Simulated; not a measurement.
# GaO4, PBE: a self-consistent calculation at fixed positions

Program: an electronic-structure code (development build), plane waves with its own PAW datasets. The system is an isolated atom, molecule or cluster in a periodic box.

## Input

Lengths are in Å, energies in eV and positions fractional. Keys for the starting density, mixing and convergence are left out.

```yaml
crystal:
  lattice:
    - [9.375513, 0.0, 0.0]
    - [0.0, 9.375513, 0.0]
    - [0.0, 0.0, 9.375513]
  atoms:
    - { symbol: Ga, position: [0.5, 0.5, 0.5] }
    - { symbol: O, position: [0.606790279, 0.606790279, 0.606790279] }
    - { symbol: O, position: [0.606790279, 0.393209721, 0.393209721] }
    - { symbol: O, position: [0.393209721, 0.606790279, 0.393209721] }
    - { symbol: O, position: [0.393209721, 0.393209721, 0.606790279] }
kpoints:
  mp_grid: { grid: [1, 1, 1], shift: [0.0, 0.0, 0.0] }
magnetization:
  spin_polarized: false
scf:
  occupations: { method: fermi_dirac }
  lower_state_search: "off"
hamiltonian:
  pseudopotentials: { kind: paw }
  xc: pbe
total_charge: 1
basis:
  ecutwfc: 420
```

## Result

- Free energy: -6026.7438 eV per cell, -1205.3488 eV per atom (its zero depends on the PAW datasets)
- Energy extrapolated to zero smearing: -6026.3183 eV per cell
- Valence electrons: 36
- k-points at the start of the run: 1
- Spin: not polarised

Electrons near each atom are the smooth valence density's integral over a sphere (radii in Å: Ga 1.40, O 0.95). The spheres may overlap, only waves up to 11 Å⁻¹ are summed, and the values aren't ionic charges.

| Atom | Electrons |
|---|---|
| Ga 1 | 14.35 |
| O 2 | 5.25 |
| O 3 | 5.25 |
| O 4 | 5.25 |
| O 5 | 5.25 |

Long-wave Fourier components of the smooth valence density, as its integral over the cell times exp(-iG·r), in electrons:

| h k l | d, Å | Re | Im |
|---|---|---|---|
| 0 0 1 | 9.376 | -29.7 | 0.00 |
| 0 1 0 | 9.376 | -29.7 | 0.00 |
| 1 0 0 | 9.376 | -29.7 | 0.00 |
| 0 1 1 | 6.630 | 24.9 | 0.00 |
| 0 1 -1 | 6.630 | 24.9 | 0.00 |
| 1 0 1 | 6.630 | 24.9 | 0.00 |
| 1 0 -1 | 6.630 | 24.9 | 0.00 |
| 1 1 0 | 6.630 | 24.9 | 0.00 |
| 1 -1 0 | 6.630 | 24.9 | 0.00 |
| 1 1 1 | 5.413 | -21.2 | -5.12 |
| 1 1 -1 | 5.413 | -21.2 | 5.12 |
| 1 -1 1 | 5.413 | -21.2 | 5.12 |
| 1 -1 -1 | 5.413 | -21.2 | -5.12 |
| 0 0 2 | 4.688 | 15.3 | 0.00 |

This state isn't known to be the ground state.
